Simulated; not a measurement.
# Sr2Mo2O8, PBE: a self-consistent calculation at fixed positions

Program: an electronic-structure code (development build), plane waves with its own PAW datasets. The cell is strained, with displaced atoms. It was generated, and needn't be a real material.

## Input

Lengths are in Å, energies in eV and positions fractional. Keys for the starting density, mixing and convergence are left out.

```yaml
crystal:
  lattice:
    - [-0.034226, 5.356596, 0.01062]
    - [5.36646, -0.034226, -0.101198]
    - [2.77897, 2.649342, -5.924548]
  atoms:
    - { symbol: Sr, position: [0.870583, 0.628003, 0.749038] }
    - { symbol: Sr, position: [0.131041, 0.382675, 0.251371] }
    - { symbol: Mo, position: [0.364058, 0.123654, 0.751816] }
    - { symbol: Mo, position: [0.626103, 0.881717, 0.248881] }
    - { symbol: O, position: [0.158178, 0.277095, 0.919662] }
    - { symbol: O, position: [0.782567, 0.925455, 0.41653] }
    - { symbol: O, position: [0.426696, 0.801011, 0.91365] }
    - { symbol: O, position: [0.315495, 0.66811, 0.406658] }
    - { symbol: O, position: [0.84271, 0.720607, 0.089934] }
    - { symbol: O, position: [0.211923, 0.070786, 0.592343] }
    - { symbol: O, position: [0.571467, 0.200178, 0.085126] }
    - { symbol: O, position: [0.683698, 0.346603, 0.587979] }
kpoints:
  mp_grid: { grid: [4, 4, 3], shift: [0.0, 0.0, 0.5] }
magnetization:
  spin_polarized: false
scf:
  occupations: { method: fermi_dirac }
  lower_state_search: "off"
hamiltonian:
  pseudopotentials: { kind: paw }
  xc: pbe
basis:
  ecutwfc: 420
```

## Result

- Free energy: -21550.5552 eV per cell, -1795.8796 eV per atom (its zero depends on the PAW datasets)
- Energy extrapolated to zero smearing: -21550.5552 eV per cell
- Valence electrons: 96
- k-points at the start of the run: 26
- Spin: not polarised

Electrons near each atom are the smooth valence density's integral over a sphere (radii in Å: Sr 1.40, Mo 1.40, O 0.95). The spheres may overlap, only waves up to 11 Å⁻¹ are summed, and the values aren't ionic charges.

| Atom | Electrons |
|---|---|
| Sr 1 | 8.08 |
| Sr 2 | 8.08 |
| Mo 3 | 14.67 |
| Mo 4 | 14.76 |
| O 5 | 5.75 |
| O 6 | 5.78 |
| O 7 | 5.78 |
| O 8 | 5.85 |
| O 9 | 5.75 |
| O 10 | 5.83 |
| O 11 | 5.81 |
| O 12 | 5.78 |

Long-wave Fourier components of the smooth valence density, as its integral over the cell times exp(-iG·r), in electrons:

| h k l | d, Å | Re | Im |
|---|---|---|---|
| 0 0 1 | 5.876 | 0.43 | -0.15 |
| 0 1 1 | 4.951 | 10.5 | -0.22 |
| 1 0 0 | 4.881 | -10.6 | -0.49 |
| 1 0 1 | 4.867 | 10.7 | 0.00 |
| 0 1 0 | 4.811 | 10.7 | 0.45 |
| 1 -1 0 | 3.814 | 1.45 | -0.37 |
| 1 1 1 | 3.766 | 1.50 | 0.40 |
| 1 -1 -1 | 3.243 | -27.9 | -1.22 |
| 0 1 2 | 3.222 | -12.5 | -0.32 |
| 1 1 2 | 3.206 | 27.4 | 0.09 |
| 1 0 -1 | 3.167 | -12.1 | -0.84 |
| 1 -1 1 | 3.157 | 26.5 | 1.34 |
| 1 0 2 | 3.156 | 12.2 | 0.27 |
| 1 1 0 | 3.137 | -25.7 | -0.34 |

This state isn't known to be the ground state.
